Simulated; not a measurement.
# Rh4Ge4, HSE06: a self-consistent calculation at fixed positions

Program: an electronic-structure code (development build), plane waves with its own PAW datasets. The cell is a crystal's, with a point defect. It was generated, and needn't be a real material.

## Input

Lengths are in Å, energies in eV and positions fractional. Keys for the starting density, mixing and convergence are left out.

```yaml
crystal:
  lattice:
    - [6.262112, 0.000789, -0.002045]
    - [0.000694, 5.507698, 0.001965]
    - [-0.001026, 0.00112, 3.147062]
  atoms:
    - { symbol: Rh, position: [0.190858, 0.007159, 0.262495] }
    - { symbol: Rh, position: [0.80806, 0.986961, 0.734817] }
    - { symbol: Ge, position: [0.701219, 0.507532, 0.741945] }
    - { symbol: Rh, position: [0.313435, 0.502348, 0.242529] }
    - { symbol: Rh, position: [0.550887, 0.203882, 0.24039] }
    - { symbol: Ge, position: [0.432235, 0.798303, 0.745213] }
    - { symbol: Ge, position: [0.057993, 0.293498, 0.728272] }
    - { symbol: Ge, position: [0.927225, 0.695905, 0.269813] }
kpoints:
  mp_grid: { grid: [2, 2, 4], shift: [0, 0, 0] }
magnetization:
  spin_polarized: false
scf:
  occupations: { method: gaussian, width: 0.0154 }
hamiltonian:
  pseudopotentials: { kind: paw }
  xc: hse06
basis:
  ecutwfc: 420
```

## Result

The hybrid ran on the mesh above. Its free energy and density were then corrected to a 3×3×6 mesh, by adding the change that a PBE run showed between the two meshes.

- Free energy: -42801.4498 eV per cell, -5350.1812 eV per atom (its zero depends on the PAW datasets)
- Valence electrons: 124
- k-points at the start of the run: 12
- Spin: not polarised

Electrons near each atom are the smooth valence density's integral over a sphere (radii in Å: Rh 1.40, Ge 1.40). The spheres may overlap, only waves up to 11 Å⁻¹ are summed, and the values aren't ionic charges.

| Atom | Electrons |
|---|---|
| Rh 1 | 16.80 |
| Rh 2 | 16.81 |
| Ge 3 | 13.61 |
| Rh 4 | 16.92 |
| Rh 5 | 16.83 |
| Ge 6 | 13.56 |
| Ge 7 | 13.62 |
| Ge 8 | 13.67 |

Long-wave Fourier components of the smooth valence density, as its integral over the cell times exp(-iG·r), in electrons:

| h k l | d, Å | Re | Im |
|---|---|---|---|
| 1 0 0 | 6.262 | -1.53 | -1.28 |
| 0 1 0 | 5.508 | 2.90 | -1.28 |
| 1 1 0 | 4.136 | 3.25 | 2.33 |
| 1 -1 0 | 4.135 | 7.20 | -0.88 |
| 0 0 1 | 3.147 | -4.16 | -2.55 |
| 2 0 0 | 3.131 | -3.58 | 4.22 |
| 1 0 -1 | 2.813 | 19.4 | -3.37 |
| 1 0 1 | 2.811 | -25.9 | 1.77 |
| 0 2 0 | 2.754 | 8.03 | -1.65 |
| 0 1 1 | 2.733 | -3.38 | 0.45 |
| 0 1 -1 | 2.732 | 1.51 | -1.98 |
| 2 1 0 | 2.722 | -25.3 | -6.23 |
| 2 -1 0 | 2.722 | 25.7 | 1.58 |
| 1 2 0 | 2.521 | 7.02 | 0.12 |

This state isn't known to be the ground state.
